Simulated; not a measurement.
# PdSbMn, PBE with spin-orbit coupling: a self-consistent calculation at fixed positions

Program: an electronic-structure code (development build), plane waves with its own PAW datasets. The cell matches entry 1539298 of the Crystallography Open Database, at 0.980 times its volume per atom.

## Input

Lengths are in Å, energies in eV and positions fractional. Keys for the starting density, mixing and convergence are left out.

```yaml
crystal:
  lattice:
    - [0.0, 3.09427, 3.09427]
    - [3.09427, 0.0, 3.09427]
    - [3.09427, 3.09427, 0.0]
  atoms:
    - { symbol: Pd, position: [0.5, 0.5, 0.5] }
    - { symbol: Sb, position: [0.0, 0.0, 0.0] }
    - { symbol: Mn, position: [0.25, 0.25, 0.25] }
kpoints:
  mp_grid: { grid: [5, 5, 5], shift: [0.0, 0.0, 0.0] }
magnetization:
  noncollinear: true
  spin_orbit: true
scf:
  occupations: { method: fermi_dirac }
hamiltonian:
  pseudopotentials: { kind: paw_fr }
  xc: pbe
basis:
  ecutwfc: 420
```

## Result

- Free energy: -17360.2215 eV per cell, -5786.7405 eV per atom (its zero depends on the PAW datasets)
- Energy extrapolated to zero smearing: -17360.1294 eV per cell
- Valence electrons: 48
- k-points at the start of the run: 10
- Spin: spinor wavefunctions, with every site's spin moment under 0.01 μB

Electrons near each atom are the smooth valence density's integral over a sphere (radii in Å: Pd 1.40, Sb 1.40, Mn 1.40). The spheres may overlap, only waves up to 11 Å⁻¹ are summed, and the values aren't ionic charges.

| Atom | Electrons |
|---|---|
| Pd 1 | 17.18 |
| Sb 2 | 13.14 |
| Mn 3 | 14.53 |

Long-wave Fourier components of the smooth valence density, as its integral over the cell times exp(-iG·r), in electrons:

| h k l | d, Å | Re | Im |
|---|---|---|---|
| 0 0 1 | 3.573 | -3.03 | -11.4 |
| 0 1 0 | 3.573 | -3.03 | -11.4 |
| 1 0 0 | 3.573 | -3.03 | -11.4 |
| 1 1 1 | 3.573 | -3.03 | 11.4 |
| 0 1 1 | 3.094 | 10.4 | 0.00 |
| 1 0 1 | 3.094 | 10.4 | 0.00 |
| 1 1 0 | 3.094 | 10.4 | 0.00 |
| 1 2 1 | 2.188 | 23.0 | 0.00 |
| 2 1 1 | 2.188 | 23.0 | 0.00 |
| 0 1 -1 | 2.188 | 23.0 | 0.00 |
| 1 0 -1 | 2.188 | 23.0 | 0.00 |
| 1 1 2 | 2.188 | 23.0 | 0.00 |
| 1 -1 0 | 2.188 | 23.0 | 0.00 |
| 0 1 2 | 1.866 | -1.28 | 6.88 |

A later search on this cell and these settings reached a state 268 meV per atom lower, so the state above isn't the ground state.
